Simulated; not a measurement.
# Ca4Ni4Sb2, ωPBEh: a self-consistent calculation at fixed positions

Program: an electronic-structure code (development build), plane waves with its own PAW datasets. The cell is a known structure type with other elements put in, then strained and with its atoms displaced. It was generated, and needn't be a real material.

## Input

Lengths are in Å, energies in eV and positions fractional. Keys for the starting density, mixing and convergence are left out.

```yaml
crystal:
  lattice:
    - [7.792303, 0.003519, 0.10973]
    - [0.003519, 7.836507, -0.160371]
    - [0.052222, -0.076323, 3.595037]
  atoms:
    - { symbol: Ca, position: [0.180402, 0.671672, 0.507414] }
    - { symbol: Ca, position: [0.32986, 0.17056, 0.504378] }
    - { symbol: Ca, position: [0.82619, 0.324696, 0.501734] }
    - { symbol: Ca, position: [0.675981, 0.824121, 0.496377] }
    - { symbol: Ni, position: [0.625992, 0.115188, 0.980434] }
    - { symbol: Ni, position: [0.869181, 0.617339, 0.016668] }
    - { symbol: Ni, position: [0.370842, 0.883694, 0.999252] }
    - { symbol: Ni, position: [0.114681, 0.374246, 0.008653] }
    - { symbol: Sb, position: [0.994054, 0.998006, 0.018313] }
    - { symbol: Sb, position: [0.499171, 0.511128, 0.001199] }
kpoints:
  mp_grid: { grid: [1, 1, 3], shift: [0, 0, 0] }
magnetization:
  spin_polarized: false
scf:
  occupations: { method: fermi_dirac }
hamiltonian:
  pseudopotentials: { kind: paw }
  xc: wpbeh
basis:
  ecutwfc: 420
```

## Result

The hybrid ran on the mesh above. Its free energy and density were then corrected to a 3×3×5 mesh, by adding the change that a PBE run showed between the two meshes.

- Free energy: -43599.9592 eV per cell, -4359.9959 eV per atom (its zero depends on the PAW datasets)
- Valence electrons: 142
- k-points at the start of the run: 2
- Spin: not polarised

Electrons near each atom are the smooth valence density's integral over a sphere (radii in Å: Ca 1.40, Ni 1.38, Sb 1.40). The spheres may overlap, only waves up to 11 Å⁻¹ are summed, and the values aren't ionic charges.

| Atom | Electrons |
|---|---|
| Ca 1 | 8.46 |
| Ca 2 | 8.45 |
| Ca 3 | 8.45 |
| Ca 4 | 8.49 |
| Ni 5 | 17.45 |
| Ni 6 | 17.45 |
| Ni 7 | 17.45 |
| Ni 8 | 17.43 |
| Sb 9 | 13.03 |
| Sb 10 | 13.03 |

Long-wave Fourier components of the smooth valence density, as its integral over the cell times exp(-iG·r), in electrons:

| h k l | d, Å | Re | Im |
|---|---|---|---|
| 0 1 0 | 7.831 | 0.92 | 0.61 |
| 1 0 0 | 7.790 | 0.29 | 1.45 |
| 1 1 0 | 5.528 | -16.0 | -2.82 |
| 1 -1 0 | 5.518 | -16.2 | 1.22 |
| 0 2 0 | 3.916 | 10.8 | -1.57 |
| 2 0 0 | 3.895 | 5.39 | 1.60 |
| 0 0 1 | 3.592 | 53.6 | -1.31 |
| 1 2 0 | 3.501 | 21.6 | 4.37 |
| 1 -2 0 | 3.496 | -24.1 | -2.28 |
| 2 1 0 | 3.490 | -22.6 | -2.20 |
| 2 -1 0 | 3.485 | 20.6 | 2.57 |
| 0 1 -1 | 3.317 | -1.04 | -1.53 |
| 1 0 1 | 3.298 | 0.68 | -2.77 |
| 1 0 -1 | 3.227 | 0.89 | 4.76 |

This state isn't known to be the ground state.
